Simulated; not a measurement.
# BaAlGeH, a composed functional: a self-consistent calculation at fixed positions

Program: an electronic-structure code (development build), plane waves with its own PAW datasets. The cell is a known structure type with other elements put in, at an estimated volume, with no exact symmetry. It was generated, and needn't be a real material.

## Input

Lengths are in Å, energies in eV and positions fractional. Keys for the starting density, mixing and convergence are left out.

```yaml
crystal:
  lattice:
    - [2.10479867, 3.87788585, -0.03173334]
    - [-2.18106686, 3.92191983, 0.12171479]
    - [-0.18421773, 0.06236798, 5.3824603]
  atoms:
    - { symbol: Ba, position: [0.999223, 0.053896, 0.998943] }
    - { symbol: Al, position: [0.65277, 0.690396, 0.526126] }
    - { symbol: Ge, position: [0.345661, 0.325954, 0.449294] }
    - { symbol: H, position: [0.703188, 0.653922, 0.87591] }
kpoints:
  mp_grid: { grid: [5, 5, 4], shift: [0.5, 0.5, 0.0] }
magnetization:
  spin_polarized: false
scf:
  occupations: { method: fermi_dirac, width: 0.0205 }
  lower_state_search: "off"
hamiltonian:
  pseudopotentials: { kind: paw }
  xc: { exchange: { slater: 0.25, rpbe: 0.75 }, correlation: vwn5 }
basis:
  ecutwfc: 420
```

## Result

- Free energy: -10831.3035 eV per cell, -2707.8259 eV per atom (its zero depends on the PAW datasets)
- Energy extrapolated to zero smearing: -10831.3035 eV per cell
- Valence electrons: 28
- k-points at the start of the run: 51
- Spin: not polarised

Electrons near each atom are the smooth valence density's integral over a sphere (radii in Å: Ba 1.40, Al 1.40, Ge 1.40, H 0.66). The spheres may overlap, only waves up to 11 Å⁻¹ are summed, and the values aren't ionic charges.

| Atom | Electrons |
|---|---|
| Ba 1 | 7.41 |
| Al 2 | 2.10 |
| Ge 3 | 13.06 |
| H 4 | 0.70 |

Long-wave Fourier components of the smooth valence density, as its integral over the cell times exp(-iG·r), in electrons:

| h k l | d, Å | Re | Im |
|---|---|---|---|
| 0 0 1 | 5.371 | -6.03 | -2.87 |
| 1 1 0 | 3.899 | -1.70 | 6.59 |
| 0 1 0 | 3.780 | -1.39 | -9.75 |
| 1 0 0 | 3.721 | -2.24 | -7.36 |
| 0 1 1 | 3.202 | 4.57 | 8.30 |
| 1 1 1 | 3.189 | 11.5 | -8.53 |
| 1 0 -1 | 3.133 | 12.5 | 6.34 |
| 1 1 -1 | 3.123 | 4.63 | -10.6 |
| 0 1 -1 | 2.991 | 10.5 | 6.00 |
| 1 0 1 | 2.990 | 5.62 | 9.28 |
| 0 0 2 | 2.686 | 10.2 | 6.05 |
| 0 1 2 | 2.268 | 2.39 | -8.72 |
| 1 2 0 | 2.240 | 9.72 | -0.91 |
| 1 1 2 | 2.235 | -5.10 | 2.43 |

This state isn't known to be the ground state.
